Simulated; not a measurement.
# Si2ThOs2, PBE with spin-orbit coupling: a self-consistent calculation at fixed positions

Program: an electronic-structure code (development build), plane waves with its own PAW datasets. The cell is strained, with displaced atoms. It was generated, and needn't be a real material.

## Input

Lengths are in Å, energies in eV and positions fractional. Keys for the starting density, mixing and convergence are left out.

```yaml
crystal:
  lattice:
    - [0.101238, 4.019264, -0.034187]
    - [4.192412, 0.101238, -0.113053]
    - [2.27918, 2.100274, -5.250498]
  atoms:
    - { symbol: Si, position: [0.407977, 0.279514, 0.225093] }
    - { symbol: Si, position: [0.603048, 0.700931, 0.770012] }
    - { symbol: Th, position: [0.941719, 0.94109, 0.002152] }
    - { symbol: Os, position: [0.682761, 0.287115, 0.466697], spin: 2, spin_axis: [0.37382, 0.34448, -0.86116] }
    - { symbol: Os, position: [0.217578, 0.786272, 0.504714], spin: 2, spin_axis: [0.37382, 0.34448, -0.86116] }
kpoints:
  mp_grid: { grid: [5, 5, 4], shift: [0.5, 0.0, 0.5] }
magnetization:
  noncollinear: true
  spin_orbit: true
scf:
  occupations: { method: fermi_dirac }
hamiltonian:
  pseudopotentials: { kind: paw_fr }
  xc: pbe
basis:
  ecutwfc: 420
```

## Result

- Free energy: -37406.0213 eV per cell, -7481.2043 eV per atom (its zero depends on the PAW datasets)
- Energy extrapolated to zero smearing: -37405.9588 eV per cell
- Valence electrons: 52
- k-points at the start of the run: 100
- Spin: spinor wavefunctions, with every site's spin moment under 0.01 μB

Electrons near each atom are the smooth valence density's integral over a sphere (radii in Å: Si 1.40, Th 1.40, Os 1.40). The spheres may overlap, only waves up to 11 Å⁻¹ are summed, and the values aren't ionic charges.

| Atom | Electrons |
|---|---|
| Si 1 | 4.84 |
| Si 2 | 4.05 |
| Th 3 | 8.68 |
| Os 4 | 15.15 |
| Os 5 | 15.27 |

Long-wave Fourier components of the smooth valence density, as its integral over the cell times exp(-iG·r), in electrons:

| h k l | d, Å | Re | Im |
|---|---|---|---|
| 0 0 1 | 5.171 | -17.2 | -2.47 |
| 0 1 1 | 3.951 | -0.93 | 2.24 |
| 0 1 0 | 3.811 | 4.49 | 2.09 |
| 1 0 1 | 3.761 | 7.50 | 4.07 |
| 1 0 0 | 3.725 | -0.01 | 1.38 |
| 1 1 1 | 2.970 | -12.7 | -0.46 |
| 1 -1 0 | 2.829 | -9.83 | -9.07 |
| 0 1 2 | 2.731 | 6.71 | 0.86 |
| 1 0 2 | 2.634 | -1.16 | -1.70 |
| 1 1 2 | 2.630 | 17.2 | 5.68 |
| 1 0 -1 | 2.597 | 2.94 | 0.94 |
| 0 1 -1 | 2.595 | 5.53 | 0.53 |
| 0 0 2 | 2.586 | 15.8 | 2.64 |
| 1 1 0 | 2.525 | 16.0 | 2.87 |

This state isn't known to be the ground state.
